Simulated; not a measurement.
# H2Se2Sr, ωPBEh: a self-consistent calculation at fixed positions

Program: an electronic-structure code (development build), plane waves with its own PAW datasets. The cell is a known structure type with other elements put in, at an estimated volume. It was generated, and needn't be a real material.

## Input

Lengths are in Å, energies in eV and positions fractional. Keys for the starting density, mixing and convergence are left out.

```yaml
crystal:
  lattice:
    - [2.505596, 4.339814, 0.0]
    - [-2.505596, 4.339814, 0.0]
    - [0.0, 0.0, 5.228348]
  atoms:
    - { symbol: H, position: [0.3333, 0.3334, 0.0976] }
    - { symbol: H, position: [0.6667, 0.6666, 0.9024] }
    - { symbol: Se, position: [0.3333, 0.3334, 0.4589] }
    - { symbol: Se, position: [0.6667, 0.6666, 0.5411] }
    - { symbol: Sr, position: [0.0, 0.0, 0.0] }
kpoints:
  mp_grid: { grid: [3, 3, 2], shift: [0, 0, 0] }
magnetization:
  spin_polarized: false
scf:
  occupations: { method: fermi_dirac }
hamiltonian:
  pseudopotentials: { kind: paw }
  xc: wpbeh
basis:
  ecutwfc: 420
```

## Result

The hybrid ran on the mesh above. Its free energy and density were then corrected to a 4×4×4 mesh, by adding the change that a PBE run showed between the two meshes.

- Free energy: -14517.1965 eV per cell, -2903.4393 eV per atom (its zero depends on the PAW datasets)
- Valence electrons: 44
- k-points at the start of the run: 8
- Spin: not polarised

Electrons near each atom are the smooth valence density's integral over a sphere (radii in Å: H 0.66, Se 1.40, Sr 1.40). The spheres may overlap, only waves up to 11 Å⁻¹ are summed, and the values aren't ionic charges.

| Atom | Electrons |
|---|---|
| H 1 | 0.55 |
| H 2 | 0.55 |
| Se 3 | 14.77 |
| Se 4 | 14.77 |
| Sr 5 | 7.85 |

Long-wave Fourier components of the smooth valence density, as its integral over the cell times exp(-iG·r), in electrons:

| h k l | d, Å | Re | Im |
|---|---|---|---|
| 0 0 1 | 5.228 | -18.3 | 0.00 |
| 0 1 0 | 4.340 | -7.56 | 0.00 |
| 1 0 0 | 4.340 | -7.54 | 0.00 |
| 1 1 0 | 4.340 | -7.54 | 0.00 |
| 0 1 1 | 3.339 | 9.88 | 0.00 |
| 0 1 -1 | 3.339 | 21.5 | 0.00 |
| 1 0 1 | 3.339 | 9.87 | 0.00 |
| 1 0 -1 | 3.339 | 21.5 | 0.00 |
| 1 1 1 | 3.339 | 21.5 | 0.00 |
| 1 1 -1 | 3.339 | 9.87 | 0.00 |
| 0 0 2 | 2.614 | 21.5 | 0.00 |
| 1 2 0 | 2.506 | 23.6 | 0.00 |
| 1 -1 0 | 2.506 | 23.6 | 0.00 |
| 2 1 0 | 2.506 | 23.6 | 0.00 |

This state isn't known to be the ground state.
